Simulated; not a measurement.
# Mn2C2O6, PBE: a self-consistent calculation at fixed positions

Program: an electronic-structure code (development build), plane waves with its own PAW datasets. The cell is strained, with displaced atoms. It was generated, and needn't be a real material.

## Input

Lengths are in Å, energies in eV and positions fractional. Keys for the starting density, mixing and convergence are left out.

```yaml
crystal:
  lattice:
    - [4.821329, 0.018598, -0.027176]
    - [-2.394558, 4.113759, 0.021689]
    - [-0.040424, -2.738483, 5.178305]
  atoms:
    - { symbol: Mn, position: [0.99585, 0.004796, 0.003034] }
    - { symbol: Mn, position: [0.489329, 0.992969, 0.501777] }
    - { symbol: C, position: [0.261418, 0.485868, 0.728807] }
    - { symbol: C, position: [0.738264, 0.47718, 0.250824] }
    - { symbol: O, position: [0.517288, 0.503634, 0.748221] }
    - { symbol: O, position: [0.242022, 0.761596, 0.723221] }
    - { symbol: O, position: [0.985198, 0.208998, 0.74083] }
    - { symbol: O, position: [0.485559, 0.516476, 0.273035] }
    - { symbol: O, position: [0.737135, 0.230416, 0.260111] }
    - { symbol: O, position: [0.027848, 0.799431, 0.253938] }
kpoints:
  mp_grid: { grid: [5, 5, 4], shift: [0.0, 0.5, 0.5] }
magnetization:
  spin_polarized: false
scf:
  occupations: { method: fermi_dirac }
  lower_state_search: "off"
hamiltonian:
  pseudopotentials: { kind: paw }
  xc: pbe
basis:
  ecutwfc: 420
```

## Result

- Free energy: -11697.4905 eV per cell, -1169.7490 eV per atom (its zero depends on the PAW datasets)
- Energy extrapolated to zero smearing: -11697.2722 eV per cell
- Valence electrons: 74
- k-points at the start of the run: 50
- Spin: not polarised

Electrons near each atom are the smooth valence density's integral over a sphere (radii in Å: Mn 1.40, C 1.06, O 0.95). The spheres may overlap, only waves up to 11 Å⁻¹ are summed, and the values aren't ionic charges.

| Atom | Electrons |
|---|---|
| Mn 1 | 14.17 |
| Mn 2 | 14.33 |
| C 3 | 5.81 |
| C 4 | 5.69 |
| O 5 | 6.08 |
| O 6 | 5.82 |
| O 7 | 5.84 |
| O 8 | 5.88 |
| O 9 | 6.06 |
| O 10 | 5.72 |

Long-wave Fourier components of the smooth valence density, as its integral over the cell times exp(-iG·r), in electrons:

| h k l | d, Å | Re | Im |
|---|---|---|---|
| 0 0 1 | 5.183 | -2.98 | -0.14 |
| 1 0 0 | 4.025 | -0.51 | -0.87 |
| 1 -1 0 | 4.019 | 1.68 | 0.48 |
| 0 1 -1 | 3.981 | 0.91 | -0.64 |
| 1 0 -1 | 3.691 | 11.0 | 1.62 |
| 0 1 0 | 3.649 | 12.0 | 0.23 |
| 1 -1 1 | 3.642 | 10.8 | 0.90 |
| 1 -1 -1 | 2.853 | 30.6 | -0.04 |
| 1 0 1 | 2.834 | 30.4 | 1.91 |
| 0 1 -2 | 2.823 | 27.5 | 1.64 |
| 0 0 2 | 2.592 | -7.87 | -1.03 |
| 1 0 -2 | 2.504 | 2.37 | 1.10 |
| 0 1 1 | 2.488 | 0.61 | -1.55 |
| 1 -1 2 | 2.474 | -0.67 | 1.81 |

This state isn't known to be the ground state.
